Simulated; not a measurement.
# LiReO3, a composed functional: a self-consistent calculation at fixed positions

Program: an electronic-structure code (development build), plane waves with its own PAW datasets. The cell is a known structure type with other elements put in, at an estimated volume. It was generated, and needn't be a real material.

## Input

Lengths are in Å, energies in eV and positions fractional. Keys for the starting density, mixing and convergence are left out.

```yaml
crystal:
  lattice:
    - [3.33152897, 0.0, 0.0]
    - [0.0, 3.33152897, 0.0]
    - [0.0, 0.0, 3.33152897]
  atoms:
    - { symbol: Li, position: [0.0, 0.0, 0.0] }
    - { symbol: Re, position: [0.5, 0.5, 0.5] }
    - { symbol: O, position: [0.0, 0.5, 0.5] }
    - { symbol: O, position: [0.5, 0.0, 0.5] }
    - { symbol: O, position: [0.5, 0.5, 0.0] }
kpoints:
  mp_grid: { grid: [5, 5, 5], shift: [0.0, 0.0, 0.0] }
magnetization:
  spin_polarized: false
scf:
  occupations: { method: tetrahedron }
  lower_state_search: "off"
hamiltonian:
  pseudopotentials: { kind: paw }
  xc: { exchange: { pbe: 0.35, b88: 0.65 }, correlation: pbe }
basis:
  ecutwfc: 420
```

## Result

- Free energy: -12792.5623 eV per cell, -2558.5125 eV per atom (its zero depends on the PAW datasets)
- Valence electrons: 36
- k-points at the start of the run: 10
- Spin: not polarised

Electrons near each atom are the smooth valence density's integral over a sphere (radii in Å: Li 1.40, Re 1.40, O 0.95). The spheres may overlap, only waves up to 11 Å⁻¹ are summed, and the values aren't ionic charges.

| Atom | Electrons |
|---|---|
| Li 1 | 3.02 |
| Re 2 | 19.19 |
| O 3 | 6.43 |
| O 4 | 6.43 |
| O 5 | 6.43 |

Long-wave Fourier components of the smooth valence density, as the integral over the cell of the density times exp(-iG·r), in electrons:

| h k l | d, Å | Re | Im |
|---|---|---|---|
| 0 0 1 | 3.332 | -11.9 | 0.00 |
| 0 1 0 | 3.332 | -11.9 | 0.00 |
| 1 0 0 | 3.332 | -11.9 | 0.00 |
| 0 1 1 | 2.356 | 3.94 | 0.00 |
| 0 1 -1 | 2.356 | 3.94 | 0.00 |
| 1 0 1 | 2.356 | 3.94 | 0.00 |
| 1 0 -1 | 2.356 | 3.94 | 0.00 |
| 1 1 0 | 2.356 | 3.94 | 0.00 |
| 1 -1 0 | 2.356 | 3.94 | 0.00 |
| 1 1 1 | 1.923 | 6.03 | 0.00 |
| 1 1 -1 | 1.923 | 6.03 | 0.00 |
| 1 -1 1 | 1.923 | 6.03 | 0.00 |
| 1 -1 -1 | 1.923 | 6.03 | 0.00 |
| 0 0 2 | 1.666 | 11.5 | 0.00 |

This state isn't known to be the ground state.
